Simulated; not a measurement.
# Hg15CdPt16, r2SCAN: a self-consistent calculation at fixed positions

Program: an electronic-structure code (development build), plane waves with its own PAW datasets. The cell is a crystal's, with a point defect. It was generated, and needn't be a real material.

## Input

Lengths are in Å, energies in eV and positions fractional. Keys for the starting density, mixing and convergence are left out.

```yaml
crystal:
  lattice:
    - [5.73814, 2.902529, -0.010516]
    - [-5.702795, 8.636898, -0.041814]
    - [-0.005532, -2.918543, 7.392145]
  atoms:
    - { symbol: Hg, position: [0.97653, 0.999925, 0.005198] }
    - { symbol: Hg, position: [0.268098, 0.261302, 0.013924] }
    - { symbol: Cd, position: [0.541656, 0.505446, 0.998418] }
    - { symbol: Hg, position: [0.752447, 0.749549, 0.988187] }
    - { symbol: Hg, position: [0.511423, 0.993422, 0.510081] }
    - { symbol: Hg, position: [0.636819, 0.119171, 0.007746] }
    - { symbol: Hg, position: [0.758801, 0.258552, 0.494714] }
    - { symbol: Hg, position: [0.857726, 0.358335, 0.97472] }
    - { symbol: Hg, position: [0.013315, 0.48942, 0.487546] }
    - { symbol: Hg, position: [0.148491, 0.61915, 0.020987] }
    - { symbol: Hg, position: [0.272419, 0.771716, 0.517413] }
    - { symbol: Hg, position: [0.361172, 0.872804, 0.995336] }
    - { symbol: Hg, position: [0.116746, 0.137112, 0.520773] }
    - { symbol: Hg, position: [0.362975, 0.379038, 0.477581] }
    - { symbol: Hg, position: [0.651741, 0.623847, 0.495177] }
    - { symbol: Hg, position: [0.843549, 0.880186, 0.496266] }
    - { symbol: Pt, position: [0.379375, 0.133283, 0.237889] }
    - { symbol: Pt, position: [0.610006, 0.37463, 0.23778] }
    - { symbol: Pt, position: [0.862668, 0.632113, 0.251045] }
    - { symbol: Pt, position: [0.119503, 0.864422, 0.237447] }
    - { symbol: Pt, position: [0.761102, 0.000546, 0.244207] }
    - { symbol: Pt, position: [0.869342, 0.118519, 0.753583] }
    - { symbol: Pt, position: [0.000575, 0.247796, 0.222463] }
    - { symbol: Pt, position: [0.13171, 0.383999, 0.738415] }
    - { symbol: Pt, position: [0.24321, 0.484957, 0.23881] }
    - { symbol: Pt, position: [0.403493, 0.62787, 0.741992] }
    - { symbol: Pt, position: [0.485454, 0.744318, 0.259415] }
    - { symbol: Pt, position: [0.665281, 0.884326, 0.750428] }
    - { symbol: Pt, position: [0.252139, 0.982455, 0.761251] }
    - { symbol: Pt, position: [0.479614, 0.237657, 0.766476] }
    - { symbol: Pt, position: [0.743645, 0.500752, 0.765186] }
    - { symbol: Pt, position: [0.01642, 0.755193, 0.757012] }
kpoints:
  mp_grid: { grid: [3, 2, 3], shift: [0.5, 0.0, 0.5] }
magnetization:
  spin_polarized: false
scf:
  occupations: { method: fermi_dirac }
  lower_state_search: "off"
hamiltonian:
  pseudopotentials: { kind: paw }
  xc: r2scan
basis:
  ecutwfc: 500
```

## Result

- Free energy: -416261.2421 eV per cell, -13008.1638 eV per atom (its zero depends on the PAW datasets)
- Energy extrapolated to zero smearing: -416261.1060 eV per cell
- Valence electrons: 608
- k-points at the start of the run: 10
- Spin: not polarised

Electrons near each atom are the smooth valence density's integral over a sphere (radii in Å: Hg 1.40, Cd 1.40, Pt 1.40). The spheres may overlap, only waves up to 11 Å⁻¹ are summed, and the values aren't ionic charges.

| Atom | Electrons |
|---|---|
| Hg 1 | 19.23 |
| Hg 2 | 19.22 |
| Cd 3 | 19.34 |
| Hg 4 | 19.07 |
| Hg 5 | 19.04 |
| Hg 6 | 19.17 |
| Hg 7 | 18.88 |
| Hg 8 | 19.07 |
| Hg 9 | 18.98 |
| Hg 10 | 19.01 |
| Hg 11 | 19.05 |
| Hg 12 | 19.04 |
| Hg 13 | 18.92 |
| Hg 14 | 19.06 |
| Hg 15 | 19.01 |
| Hg 16 | 19.14 |
| Pt 17 | 17.22 |
| Pt 18 | 17.37 |
| Pt 19 | 17.26 |
| Pt 20 | 17.21 |
| Pt 21 | 17.28 |
| Pt 22 | 17.36 |
| Pt 23 | 17.40 |
| Pt 24 | 17.24 |
| Pt 25 | 17.40 |
| Pt 26 | 17.23 |
| Pt 27 | 17.33 |
| Pt 28 | 17.52 |
| Pt 29 | 17.34 |
| Pt 30 | 17.27 |
| Pt 31 | 17.30 |
| Pt 32 | 17.27 |

Long-wave Fourier components of the smooth valence density, as its integral over the cell times exp(-iG·r), in electrons:

| h k l | d, Å | Re | Im |
|---|---|---|---|
| 0 1 0 | 9.683 | 1.59 | -0.55 |
| 0 0 1 | 7.379 | 11.1 | -0.39 |
| 0 1 -1 | 7.139 | 6.69 | -13.3 |
| 1 0 0 | 6.238 | -3.58 | 10.4 |
| 1 -1 0 | 5.729 | 7.75 | 10.6 |
| 1 0 -1 | 5.368 | 3.81 | 2.28 |
| 0 1 1 | 5.101 | -4.04 | 4.19 |
| 1 1 -1 | 4.888 | 5.36 | 4.35 |
| 0 2 -1 | 4.867 | 1.14 | -14.1 |
| 1 1 0 | 4.864 | 2.49 | 2.88 |
| 0 2 0 | 4.841 | -1.90 | 13.5 |
| 1 -1 1 | 4.527 | 2.12 | -16.9 |
| 1 -1 -1 | 4.523 | 0.68 | -10.3 |
| 1 0 1 | 4.326 | -5.51 | 3.10 |

This state isn't known to be the ground state.
